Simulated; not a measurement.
# O8Mn2In2, a composed functional: a self-consistent calculation at fixed positions

Program: an electronic-structure code (development build), plane waves with its own PAW datasets. The cell is a known structure type with other elements put in, then strained and with its atoms displaced. It was generated, and needn't be a real material.

## Input

Lengths are in Å, energies in eV and positions fractional. Keys for the starting density, mixing and convergence are left out.

```yaml
crystal:
  lattice:
    - [4.855656, 0.066488, 0.006335]
    - [0.079494, 5.679975, 0.018527]
    - [-0.122173, 0.014774, 4.985891]
  atoms:
    - { symbol: O, position: [0.244348, 0.143216, 0.590236] }
    - { symbol: O, position: [0.781289, 0.149757, 0.886843] }
    - { symbol: O, position: [0.784619, 0.918963, 0.402519] }
    - { symbol: O, position: [0.263804, 0.88927, 0.089017] }
    - { symbol: O, position: [0.282863, 0.387623, 0.026704] }
    - { symbol: O, position: [0.69142, 0.367106, 0.458785] }
    - { symbol: O, position: [0.67957, 0.638001, 0.94227] }
    - { symbol: O, position: [0.244078, 0.59346, 0.631566] }
    - { symbol: Mn, position: [0.508021, 0.683088, 0.236641] }
    - { symbol: Mn, position: [0.458267, 0.335547, 0.698073] }
    - { symbol: In, position: [0.941427, 0.183997, 0.27071] }
    - { symbol: In, position: [0.983423, 0.866972, 0.694732] }
kpoints:
  mp_grid: { grid: [4, 3, 4], shift: [0.0, 0.5, 0.5] }
magnetization:
  spin_polarized: false
scf:
  occupations: { method: fermi_dirac }
  lower_state_search: "off"
hamiltonian:
  pseudopotentials: { kind: paw }
  xc: { exchange: { slater: 0.37, pbe: 0.63 }, correlation: vwn5 }
basis:
  ecutwfc: 420
```

## Result

- Free energy: -23484.7892 eV per cell, -1957.0658 eV per atom (its zero depends on the PAW datasets)
- Energy extrapolated to zero smearing: -23484.5787 eV per cell
- Valence electrons: 104
- k-points at the start of the run: 24
- Spin: not polarised

Electrons near each atom are the smooth valence density's integral over a sphere (radii in Å: O 0.95, Mn 1.40, In 1.40). The spheres may overlap, only waves up to 11 Å⁻¹ are summed, and the values aren't ionic charges.

| Atom | Electrons |
|---|---|
| O 1 | 5.82 |
| O 2 | 5.65 |
| O 3 | 5.97 |
| O 4 | 5.56 |
| O 5 | 5.52 |
| O 6 | 5.86 |
| O 7 | 5.59 |
| O 8 | 5.67 |
| Mn 9 | 15.27 |
| Mn 10 | 16.92 |
| In 11 | 12.35 |
| In 12 | 12.34 |

Long-wave Fourier components of the smooth valence density, as its integral over the cell times exp(-iG·r), in electrons:

| h k l | d, Å | Re | Im |
|---|---|---|---|
| 0 1 0 | 5.678 | -0.84 | -4.15 |
| 0 0 1 | 4.986 | -6.47 | 2.91 |
| 1 0 0 | 4.853 | -8.49 | 1.14 |
| 0 1 1 | 3.759 | 6.17 | 3.24 |
| 1 1 0 | 3.741 | 23.5 | 3.24 |
| 0 1 -1 | 3.735 | -11.0 | 8.34 |
| 1 -1 0 | 3.639 | 23.9 | 7.48 |
| 1 0 -1 | 3.519 | -10.9 | -3.12 |
| 1 0 1 | 3.438 | 4.07 | -0.30 |
| 1 1 -1 | 3.012 | 26.9 | -7.55 |
| 1 1 1 | 2.973 | -32.8 | -10.6 |
| 1 -1 -1 | 2.970 | -27.6 | -0.40 |
| 1 -1 1 | 2.910 | 20.9 | 12.3 |
| 0 2 0 | 2.839 | -14.9 | 3.09 |

This state isn't known to be the ground state.
